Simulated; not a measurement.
# Bi2P2O8, revPBE: a self-consistent calculation at fixed positions

Program: an electronic-structure code (development build), plane waves with its own PAW datasets. The cell is a known structure type with other elements put in, at an estimated volume. It was generated, and needn't be a real material.

## Input

Lengths are in Å, energies in eV and positions fractional. Keys for the starting density, mixing and convergence are left out.

```yaml
crystal:
  lattice:
    - [0.0, 4.990226, 0.0]
    - [4.990226, 0.0, 0.0]
    - [2.495113, 2.495113, -5.746619]
  atoms:
    - { symbol: Bi, position: [0.5, 0.5, 0.0] }
    - { symbol: Bi, position: [0.25, 0.75, 0.5] }
    - { symbol: P, position: [0.0, 0.0, 0.0] }
    - { symbol: P, position: [0.75, 0.25, 0.5] }
    - { symbol: O, position: [0.229, 0.293, 0.84] }
    - { symbol: O, position: [0.043, 0.181, 0.34] }
    - { symbol: O, position: [0.931, 0.867, 0.84] }
    - { symbol: O, position: [0.617, 0.479, 0.34] }
    - { symbol: O, position: [0.521, 0.957, 0.66] }
    - { symbol: O, position: [0.707, 0.069, 0.16] }
    - { symbol: O, position: [0.819, 0.383, 0.66] }
    - { symbol: O, position: [0.133, 0.771, 0.16] }
kpoints:
  mp_grid: { grid: [4, 4, 3], shift: [0.0, 0.0, 0.5] }
magnetization:
  spin_polarized: false
scf:
  occupations: { method: fermi_dirac }
  lower_state_search: "off"
hamiltonian:
  pseudopotentials: { kind: paw }
  xc: revpbe
basis:
  ecutwfc: 420
```

## Result

- Free energy: -30882.2263 eV per cell, -2573.5189 eV per atom (its zero depends on the PAW datasets)
- Energy extrapolated to zero smearing: -30882.2263 eV per cell
- Valence electrons: 88
- k-points at the start of the run: 26
- Spin: not polarised

Electrons near each atom are the smooth valence density's integral over a sphere (radii in Å: Bi 1.40, P 1.39, O 0.95). The spheres may overlap, only waves up to 11 Å⁻¹ are summed, and the values aren't ionic charges.

| Atom | Electrons |
|---|---|
| Bi 1 | 12.46 |
| Bi 2 | 12.46 |
| P 3 | 8.72 |
| P 4 | 8.72 |
| O 5 | 5.84 |
| O 6 | 5.84 |
| O 7 | 5.84 |
| O 8 | 5.84 |
| O 9 | 5.84 |
| O 10 | 5.84 |
| O 11 | 5.84 |
| O 12 | 5.84 |

Long-wave Fourier components of the smooth valence density, as the integral over the cell of the density times exp(-iG·r), in electrons:

| h k l | d, Å | Re | Im |
|---|---|---|---|
| 0 1 0 | 4.577 | -1.98 | 1.98 |
| 0 1 1 | 4.577 | -1.98 | -1.98 |
| 1 0 0 | 4.577 | -1.98 | -1.98 |
| 1 0 1 | 4.577 | -1.98 | 1.98 |
| 0 1 2 | 3.039 | -2.66 | 2.66 |
| 0 1 -1 | 3.039 | -2.66 | -2.66 |
| 1 0 2 | 3.039 | -2.66 | -2.66 |
| 1 0 -1 | 3.039 | -2.66 | 2.66 |
| 1 1 0 | 3.007 | 21.2 | 0.00 |
| 1 1 2 | 3.007 | 21.2 | 0.00 |
| 1 -1 1 | 3.007 | 21.2 | 0.00 |
| 1 -1 -1 | 3.007 | 21.2 | 0.00 |
| 0 0 2 | 2.873 | 2.85 | 0.00 |
| 0 2 1 | 2.495 | -4.15 | 0.00 |

This state isn't known to be the ground state.
